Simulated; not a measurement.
# Ag2Dy2, r2SCAN: a self-consistent calculation at fixed positions

Program: an electronic-structure code (development build), plane waves with its own PAW datasets. The cell matches entry 1509295 of the Crystallography Open Database, at 1.003 times its volume per atom.

## Input

Lengths are in Å, energies in eV and positions fractional. Keys for the starting density, mixing and convergence are left out.

```yaml
crystal:
  lattice:
    - [3.62711185, 0.0, 0.0]
    - [0.0, 7.25422369, 0.0]
    - [0.0, 0.0, 3.62711185]
  atoms:
    - { symbol: Ag, position: [0.0, 0.0, 0.0] }
    - { symbol: Ag, position: [0.0, 0.5, 0.0] }
    - { symbol: Dy, position: [0.5, 0.25, 0.5] }
    - { symbol: Dy, position: [0.5, 0.75, 0.5] }
kpoints:
  mp_grid: { grid: [5, 3, 5], shift: [0.5, 0.5, 0.5] }
magnetization:
  spin_polarized: true
scf:
  occupations: { method: fermi_dirac }
hamiltonian:
  pseudopotentials: { kind: paw }
  xc: r2scan
basis:
  ecutwfc: 500
```

## Result

- Free energy: -36445.6419 eV per cell, -9111.4105 eV per atom (its zero depends on the PAW datasets)
- Energy extrapolated to zero smearing: -36445.4916 eV per cell
- Valence electrons: 78
- k-points at the start of the run: 38 (the crystal's symmetry wasn't imposed)
- Spin: collinear
- Total spin moment of the cell: about 9.6 μB

Electrons near each atom are the smooth valence density's integral over a sphere (radii in Å: Ag 1.40, Dy 1.40). The spheres may overlap, only waves up to 11 Å⁻¹ are summed, and the values aren't ionic charges. The spin moments are the program's own, from other spheres that don't overlap.

| Atom | Electrons | Spin moment, μB |
|---|---|---|
| Ag 1 | 18.18 | 0.02 |
| Ag 2 | 18.18 | 0.02 |
| Dy 3 | 17.77 | 4.64 |
| Dy 4 | 17.77 | 4.64 |

Long-wave Fourier components of the smooth valence density, as its integral over the cell times exp(-iG·r), in electrons:

| h k l | d, Å | Re | Im |
|---|---|---|---|
| 0 0 1 | 3.627 | 0.22 | 0.00 |
| 1 0 0 | 3.627 | 0.21 | 0.00 |
| 0 2 0 | 3.627 | 0.20 | 0.00 |
| 1 0 1 | 2.565 | 44.5 | 0.00 |
| 1 0 -1 | 2.565 | 44.5 | 0.00 |
| 0 2 1 | 2.565 | 44.4 | 0.00 |
| 0 2 -1 | 2.565 | 44.4 | 0.00 |
| 1 2 0 | 2.565 | 44.4 | 0.00 |
| 1 -2 0 | 2.565 | 44.4 | 0.00 |
| 1 2 1 | 2.094 | -0.91 | 0.00 |
| 1 2 -1 | 2.094 | -0.91 | 0.00 |
| 1 -2 1 | 2.094 | -0.90 | 0.00 |
| 1 -2 -1 | 2.094 | -0.90 | 0.00 |
| 0 0 2 | 1.814 | 29.6 | 0.00 |

This state isn't known to be the ground state. An open f shell has many self-consistent states, and a run often ends in a higher one.
